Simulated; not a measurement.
# Sc2Ge2Cs2, PBE with spin-orbit coupling: a self-consistent calculation at fixed positions

Program: an electronic-structure code (development build), plane waves with its own PAW datasets. The cell is a known structure type with other elements put in, at an estimated volume. It was generated, and needn't be a real material.

## Input

Lengths are in Å, energies in eV and positions fractional. Keys for the starting density, mixing and convergence are left out.

```yaml
crystal:
  lattice:
    - [2.435441, 4.218307, 0.0]
    - [-2.435441, 4.218307, 0.0]
    - [0.0, 0.0, 7.739912]
  atoms:
    - { symbol: Sc, position: [0.0, 0.0, 0.0012] }
    - { symbol: Sc, position: [0.0, 0.0, 0.5012] }
    - { symbol: Ge, position: [0.3333, 0.3334, 0.298] }
    - { symbol: Ge, position: [0.6666, 0.6667, 0.798] }
    - { symbol: Cs, position: [0.3333, 0.3334, 0.7] }
    - { symbol: Cs, position: [0.6666, 0.6667, 0.2] }
kpoints:
  mp_grid: { grid: [4, 4, 3], shift: [0.0, 0.0, 0.5] }
magnetization:
  noncollinear: true
  spin_orbit: true
scf:
  occupations: { method: methfessel_paxton, width: 0.0109 }
hamiltonian:
  pseudopotentials: { kind: paw_fr }
  xc: pbe
basis:
  ecutwfc: 420
```

## Result

- Free energy: -24206.7647 eV per cell, -4034.4608 eV per atom (its zero depends on the PAW datasets)
- Energy extrapolated to zero smearing: -24206.7645 eV per cell
- Valence electrons: 68
- k-points at the start of the run: 17
- Spin: spinor wavefunctions, with every site's spin moment under 0.01 μB

Electrons near each atom are the smooth valence density's integral over a sphere (radii in Å: Sc 1.40, Ge 1.40, Cs 1.40). The spheres may overlap, only waves up to 11 Å⁻¹ are summed, and the values aren't ionic charges.

| Atom | Electrons |
|---|---|
| Sc 1 | 9.34 |
| Sc 2 | 9.34 |
| Ge 3 | 12.87 |
| Ge 4 | 12.87 |
| Cs 5 | 6.83 |
| Cs 6 | 6.83 |

Long-wave Fourier components of the smooth valence density, as its integral over the cell times exp(-iG·r), in electrons:

| h k l | d, Å | Re | Im |
|---|---|---|---|
| 1 0 0 | 4.218 | -0.58 | -0.01 |
| 0 1 0 | 4.218 | -0.58 | 0.01 |
| 1 1 0 | 4.218 | -0.57 | 0.00 |
| 0 0 2 | 3.870 | -10.5 | 7.14 |
| 1 0 1 | 3.704 | -11.0 | 7.81 |
| 1 0 -1 | 3.704 | 11.0 | 7.81 |
| 0 1 1 | 3.704 | -11.0 | 7.81 |
| 0 1 -1 | 3.704 | 11.0 | 7.81 |
| 1 1 1 | 3.704 | 11.0 | -7.81 |
| 1 1 -1 | 3.704 | -11.0 | -7.81 |
| 1 0 2 | 2.852 | 21.7 | -3.86 |
| 1 0 -2 | 2.852 | 21.7 | 3.87 |
| 0 1 2 | 2.852 | 21.7 | -3.87 |
| 0 1 -2 | 2.852 | 21.7 | 3.86 |

This state isn't known to be the ground state.
